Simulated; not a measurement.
# Au2PEu2, PBE +U: a self-consistent calculation at fixed positions

Program: an electronic-structure code (development build), plane waves with its own PAW datasets. The cell is a crystal's, with a point defect. It was generated, and needn't be a real material.

## Input

Lengths are in Å, energies in eV and positions fractional. Keys for the starting density, mixing and convergence are left out.

```yaml
crystal:
  lattice:
    - [2.226827, 3.829731, -0.00265]
    - [-2.159771, 3.791016, -0.009437]
    - [0.012441, -0.012793, 8.065068]
  atoms:
    - { symbol: Au, position: [0.378025, 0.378849, 0.740332] }
    - { symbol: Au, position: [0.65654, 0.674266, 0.259495] }
    - { symbol: P, position: [0.32941, 0.296942, 0.287348] }
    - { symbol: Eu, position: [0.046861, 0.961511, 0.952047] }
    - { symbol: Eu, position: [0.019366, 0.998348, 0.496011] }
kpoints:
  mp_grid: { grid: [5, 5, 3], shift: [0.5, 0.0, 0.0] }
magnetization:
  spin_polarized: true
scf:
  occupations: { method: fermi_dirac }
hamiltonian:
  pseudopotentials: { kind: paw }
  xc: pbe
  hubbard:
    projectors: all-electron-ortho-atomic
    sites: [{ species: Eu, l: f, u_eff: 6.16 }]
basis:
  ecutwfc: 420
```

## Result

- Free energy: -44590.0981 eV per cell, -8918.0196 eV per atom (its zero depends on the PAW datasets)
- Energy extrapolated to zero smearing: -44590.0678 eV per cell
- Valence electrons: 77
- k-points at the start of the run: 38
- Spin: collinear
- Total spin moment of the cell: about 14.4 μB

Electrons near each atom are the smooth valence density's integral over a sphere (radii in Å: Au 1.40, P 1.39, Eu 1.40). The spheres may overlap, only waves up to 11 Å⁻¹ are summed, and the values aren't ionic charges. The spin moments are the program's own, from other spheres that don't overlap.

| Atom | Electrons | Spin moment, μB |
|---|---|---|
| Au 1 | 17.87 | -0.01 |
| Au 2 | 17.95 | -0.01 |
| P 3 | 4.58 | -0.03 |
| Eu 4 | 14.85 | 6.88 |
| Eu 5 | 14.91 | 6.87 |

Long-wave Fourier components of the smooth valence density, as its integral over the cell times exp(-iG·r), in electrons:

| h k l | d, Å | Re | Im |
|---|---|---|---|
| 0 0 1 | 8.065 | -3.88 | -0.05 |
| 0 0 2 | 4.032 | -9.25 | 8.76 |
| 1 0 0 | 3.831 | 3.64 | -5.32 |
| 1 1 0 | 3.810 | 15.2 | 1.78 |
| 0 1 0 | 3.773 | 5.62 | 3.08 |
| 1 0 1 | 3.462 | 19.2 | 0.38 |
| 1 0 -1 | 3.459 | -18.4 | -3.03 |
| 1 1 -1 | 3.449 | 23.0 | -11.3 |
| 1 1 1 | 3.441 | -22.3 | 11.6 |
| 0 1 -1 | 3.423 | -17.3 | 2.77 |
| 0 1 1 | 3.412 | 17.8 | 2.69 |
| 1 0 2 | 2.779 | 30.9 | 1.61 |
| 1 0 -2 | 2.776 | 30.5 | -9.01 |
| 1 1 -2 | 2.774 | 20.0 | -8.10 |

This state isn't known to be the ground state.
